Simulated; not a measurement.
# V4Na6, PBE: a self-consistent calculation at fixed positions

Program: an electronic-structure code (development build), plane waves with its own PAW datasets. The cell is a known structure type with other elements put in, then strained and with its atoms displaced. It was generated, and needn't be a real material.

## Input

Lengths are in Å, energies in eV and positions fractional. Keys for the starting density, mixing and convergence are left out.

```yaml
crystal:
  lattice:
    - [1.140246, 5.114719, 4.839155]
    - [1.174132, -5.055608, 4.767744]
    - [5.365178, -0.051149, -4.814797]
  atoms:
    - { symbol: V, position: [0.435225, 0.04847, 0.124781] }
    - { symbol: V, position: [0.945286, 0.560861, 0.369756] }
    - { symbol: V, position: [0.573154, 0.948963, 0.865696] }
    - { symbol: V, position: [0.057564, 0.425916, 0.631572] }
    - { symbol: Na, position: [0.504185, 0.504308, 0.501296] }
    - { symbol: Na, position: [0.507297, 0.493487, 0.999144] }
    - { symbol: Na, position: [0.734988, 0.951981, 0.497695] }
    - { symbol: Na, position: [0.045359, 0.248319, 0.002855] }
    - { symbol: Na, position: [0.26369, 0.04952, 0.509394] }
    - { symbol: Na, position: [0.947457, 0.734734, 0.000343] }
kpoints:
  mp_grid: { grid: [3, 3, 3], shift: [0.5, 0.0, 0.0] }
magnetization:
  spin_polarized: false
scf:
  occupations: { method: fermi_dirac }
  lower_state_search: "off"
hamiltonian:
  pseudopotentials: { kind: paw }
  xc: pbe
basis:
  ecutwfc: 420
```

## Result

- Free energy: -20554.2653 eV per cell, -2055.4265 eV per atom (its zero depends on the PAW datasets)
- Energy extrapolated to zero smearing: -20553.9929 eV per cell
- Valence electrons: 106
- k-points at the start of the run: 14
- Spin: not polarised

Electrons near each atom are the smooth valence density's integral over a sphere (radii in Å: V 1.40, Na 1.40). The spheres may overlap, only waves up to 11 Å⁻¹ are summed, and the values aren't ionic charges.

| Atom | Electrons |
|---|---|
| V 1 | 11.80 |
| V 2 | 11.83 |
| V 3 | 11.82 |
| V 4 | 11.83 |
| Na 5 | 8.24 |
| Na 6 | 8.24 |
| Na 7 | 8.27 |
| Na 8 | 8.27 |
| Na 9 | 8.27 |
| Na 10 | 8.27 |

Long-wave Fourier components of the smooth valence density, as its integral over the cell times exp(-iG·r), in electrons:

| h k l | d, Å | Re | Im |
|---|---|---|---|
| 1 0 0 | 6.628 | -1.55 | 1.31 |
| 0 1 0 | 6.590 | -0.53 | -0.94 |
| 0 0 1 | 6.343 | 0.15 | 0.86 |
| 1 0 -1 | 5.765 | -11.3 | 1.31 |
| 0 1 -1 | 5.683 | 11.1 | -0.85 |
| 1 -1 0 | 5.085 | -8.53 | 0.58 |
| 1 1 -1 | 4.805 | 0.97 | 1.06 |
| 1 1 0 | 4.348 | -36.7 | -1.12 |
| 1 -1 -1 | 3.986 | 19.1 | -1.81 |
| 1 -1 1 | 3.949 | -18.5 | -0.57 |
| 0 1 1 | 3.928 | 12.0 | 0.75 |
| 1 0 1 | 3.918 | -9.99 | 0.22 |
| 2 0 -1 | 3.517 | 5.42 | 1.09 |
| 0 2 -1 | 3.468 | -6.17 | -1.03 |

This state isn't known to be the ground state.
